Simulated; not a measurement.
# B4Co6Hf2, PBE: a self-consistent calculation at fixed positions

Program: an electronic-structure code (development build), plane waves with its own PAW datasets. The cell is strained, with displaced atoms. It was generated, and needn't be a real material.

## Input

Lengths are in Å, energies in eV and positions fractional. Keys for the starting density, mixing and convergence are left out.

```yaml
crystal:
  lattice:
    - [2.172396, 4.07474, 0.121948]
    - [-2.344293, 4.262312, 3.101119]
    - [2.330331, -4.077595, 2.834965]
  atoms:
    - { symbol: B, position: [0.313881, 0.67744, 0.324274] }
    - { symbol: B, position: [0.32444, 0.17154, 0.826935] }
    - { symbol: B, position: [0.679128, 0.84061, 0.168602] }
    - { symbol: B, position: [0.658879, 0.335316, 0.661892] }
    - { symbol: Co, position: [0.488252, 0.506314, 0.994651] }
    - { symbol: Co, position: [0.503391, 0.991917, 0.498802] }
    - { symbol: Co, position: [0.488193, 0.249316, 0.246776] }
    - { symbol: Co, position: [0.500924, 0.742746, 0.747117] }
    - { symbol: Co, position: [0.004528, 0.493612, 0.006068] }
    - { symbol: Co, position: [0.994417, 0.999268, 0.494117] }
    - { symbol: Hf, position: [0.991635, 0.998231, 0.004279] }
    - { symbol: Hf, position: [0.015056, 0.499558, 0.510654] }
kpoints:
  mp_grid: { grid: [5, 4, 4], shift: [0.5, 0.5, 0.0] }
magnetization:
  spin_polarized: false
scf:
  occupations: { method: fermi_dirac }
  lower_state_search: "off"
hamiltonian:
  pseudopotentials: { kind: paw }
  xc: pbe
basis:
  ecutwfc: 420
```

## Result

- Free energy: -62828.1251 eV per cell, -5235.6771 eV per atom (its zero depends on the PAW datasets)
- Energy extrapolated to zero smearing: -62828.0439 eV per cell
- Valence electrons: 166
- k-points at the start of the run: 40
- Spin: not polarised

Electrons near each atom are the smooth valence density's integral over a sphere (radii in Å: B 1.15, Co 1.39, Hf 1.40). The spheres may overlap, only waves up to 11 Å⁻¹ are summed, and the values aren't ionic charges.

| Atom | Electrons |
|---|---|
| B 1 | 3.51 |
| B 2 | 3.44 |
| B 3 | 3.50 |
| B 4 | 3.45 |
| Co 5 | 17.96 |
| Co 6 | 17.98 |
| Co 7 | 18.10 |
| Co 8 | 18.00 |
| Co 9 | 18.26 |
| Co 10 | 18.27 |
| Hf 11 | 24.31 |
| Hf 12 | 24.33 |

Long-wave Fourier components of the smooth valence density, as its integral over the cell times exp(-iG·r), in electrons:

| h k l | d, Å | Re | Im |
|---|---|---|---|
| 0 1 0 | 4.849 | -0.48 | 0.99 |
| 0 0 1 | 4.699 | 0.01 | 0.07 |
| 1 1 -1 | 4.114 | 8.25 | -0.09 |
| 0 1 -1 | 4.023 | 8.19 | 2.45 |
| 1 0 0 | 3.886 | 8.51 | -2.61 |
| 1 1 0 | 3.728 | -0.50 | 3.86 |
| 1 0 -1 | 3.550 | 1.02 | 1.54 |
| 0 1 1 | 2.964 | -35.4 | -3.79 |
| 1 2 -1 | 2.841 | -0.32 | 4.43 |
| 1 1 -2 | 2.704 | 0.26 | -0.86 |
| 1 0 1 | 2.639 | -0.60 | -0.33 |
| 1 -1 0 | 2.621 | 1.47 | 5.44 |
| 1 2 0 | 2.478 | 50.5 | 2.04 |
| 0 2 -1 | 2.474 | -1.05 | -1.15 |

This state isn't known to be the ground state.
